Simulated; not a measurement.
# Eu2Nb2O6, PBE: a self-consistent calculation at fixed positions

Program: an electronic-structure code (development build), plane waves with its own PAW datasets. The cell is strained, with displaced atoms. It was generated, and needn't be a real material.

## Input

Lengths are in Å, energies in eV and positions fractional. Keys for the starting density, mixing and convergence are left out.

```yaml
crystal:
  lattice:
    - [-0.060406, 5.517363, -0.08934]
    - [5.694705, -0.060406, -0.113303]
    - [2.897356, 2.791721, -4.064013]
  atoms:
    - { symbol: Eu, position: [0.746338, 0.259715, 0.504913] }
    - { symbol: Eu, position: [0.246948, 0.746757, 0.500332] }
    - { symbol: Nb, position: [0.997226, 0.000819, 0.003144] }
    - { symbol: Nb, position: [0.497306, 0.502304, 0.997158] }
    - { symbol: O, position: [0.736394, 0.227988, 0.008829] }
    - { symbol: O, position: [0.248518, 0.281013, 0.997525] }
    - { symbol: O, position: [0.254902, 0.772537, 0.001234] }
    - { symbol: O, position: [0.756826, 0.73706, 0.990818] }
    - { symbol: O, position: [0.25979, 0.237642, 0.496802] }
    - { symbol: O, position: [0.744271, 0.745186, 0.511173] }
kpoints:
  mp_grid: { grid: [4, 4, 5], shift: [0.0, 0.0, 0.0] }
magnetization:
  spin_polarized: false
scf:
  occupations: { method: fermi_dirac }
  lower_state_search: "off"
hamiltonian:
  pseudopotentials: { kind: paw }
  xc: pbe
basis:
  ecutwfc: 420
```

## Result

- Free energy: -30040.6263 eV per cell, -3004.0626 eV per atom (its zero depends on the PAW datasets)
- Energy extrapolated to zero smearing: -30039.8445 eV per cell
- Valence electrons: 96
- k-points at the start of the run: 42
- Spin: not polarised

Electrons near each atom are the smooth valence density's integral over a sphere (radii in Å: Eu 1.40, Nb 1.40, O 0.95). The spheres may overlap, only waves up to 11 Å⁻¹ are summed, and the values aren't ionic charges.

| Atom | Electrons |
|---|---|
| Eu 1 | 14.77 |
| Eu 2 | 14.77 |
| Nb 3 | 12.25 |
| Nb 4 | 12.61 |
| O 5 | 5.78 |
| O 6 | 5.84 |
| O 7 | 5.78 |
| O 8 | 5.80 |
| O 9 | 5.78 |
| O 10 | 5.81 |

Long-wave Fourier components of the smooth valence density, as its integral over the cell times exp(-iG·r), in electrons:

| h k l | d, Å | Re | Im |
|---|---|---|---|
| 0 1 1 | 4.712 | 0.25 | -0.33 |
| 1 0 1 | 4.596 | -0.58 | -0.33 |
| 0 1 0 | 4.534 | -0.76 | 0.21 |
| 1 0 0 | 4.457 | -0.90 | -0.01 |
| 1 -1 0 | 4.005 | 3.67 | -1.11 |
| 0 0 1 | 3.959 | 3.76 | 0.69 |
| 1 1 1 | 3.916 | 3.73 | 0.96 |
| 1 1 2 | 2.858 | 22.7 | -0.77 |
| 0 2 1 | 2.845 | 23.1 | 0.34 |
| 1 -1 -1 | 2.822 | 22.2 | 1.28 |
| 1 -1 1 | 2.809 | 22.2 | 2.26 |
| 2 0 1 | 2.757 | 21.7 | 0.22 |
| 1 1 0 | 2.715 | 21.2 | 0.58 |
| 1 -2 -1 | 2.444 | -6.60 | -0.15 |

This state isn't known to be the ground state.
